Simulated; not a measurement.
# In2Sb2, a composed functional: a self-consistent calculation at fixed positions

Program: an electronic-structure code (development build), plane waves with its own PAW datasets. The cell is strained, with displaced atoms. It was generated, and needn't be a real material.

## Input

Lengths are in Å, energies in eV and positions fractional. Keys for the starting density, mixing and convergence are left out.

```yaml
crystal:
  lattice:
    - [-3.20202, 6.492118, 3.379349]
    - [3.209247, 0.059649, 3.267278]
    - [3.21649, 3.227091, 0.052407]
  atoms:
    - { symbol: In, position: [0.014041, 0.9922, 0.992414] }
    - { symbol: In, position: [0.53066, 0.55199, 0.941419] }
    - { symbol: Sb, position: [0.137173, 0.408888, 0.260384] }
    - { symbol: Sb, position: [0.628525, 0.885415, 0.247172] }
kpoints:
  mp_grid: { grid: [3, 5, 5], shift: [0.5, 0.5, 0.0] }
magnetization:
  spin_polarized: false
scf:
  occupations: { method: fermi_dirac }
  lower_state_search: "off"
hamiltonian:
  pseudopotentials: { kind: paw }
  xc: { exchange: r2scan, correlation: pbesol }
basis:
  ecutwfc: 500
```

## Result

- Free energy: -24258.9896 eV per cell, -6064.7474 eV per atom (its zero depends on the PAW datasets)
- Energy extrapolated to zero smearing: -24258.9894 eV per cell
- Valence electrons: 56
- k-points at the start of the run: 38
- Spin: not polarised

Electrons near each atom are the smooth valence density's integral over a sphere (radii in Å: In 1.40, Sb 1.40). The spheres may overlap, only waves up to 11 Å⁻¹ are summed, and the values aren't ionic charges.

| Atom | Electrons |
|---|---|
| In 1 | 11.49 |
| In 2 | 11.51 |
| Sb 3 | 13.23 |
| Sb 4 | 13.27 |

Long-wave Fourier components of the smooth valence density, as its integral over the cell times exp(-iG·r), in electrons:

| h k l | d, Å | Re | Im |
|---|---|---|---|
| 1 0 0 | 7.544 | -0.34 | 0.68 |
| 0 1 1 | 3.894 | 1.97 | 1.91 |
| 0 1 0 | 3.891 | -0.50 | 4.59 |
| 1 0 1 | 3.857 | -0.82 | -0.84 |
| 1 1 1 | 3.778 | 22.2 | 19.1 |
| 2 0 0 | 3.772 | 15.0 | -25.8 |
| 0 0 1 | 3.698 | 16.6 | -17.2 |
| 1 -1 0 | 3.687 | 15.6 | 20.7 |
| 1 1 0 | 3.268 | -3.52 | -0.77 |
| 2 0 1 | 3.220 | -2.68 | 1.12 |
| 1 -1 -1 | 3.211 | -2.98 | -5.43 |
| 2 1 1 | 3.024 | 1.88 | -0.66 |
| 1 0 -1 | 2.959 | 0.88 | 3.14 |
| 2 -1 0 | 2.933 | -0.45 | -0.99 |

This state isn't known to be the ground state.
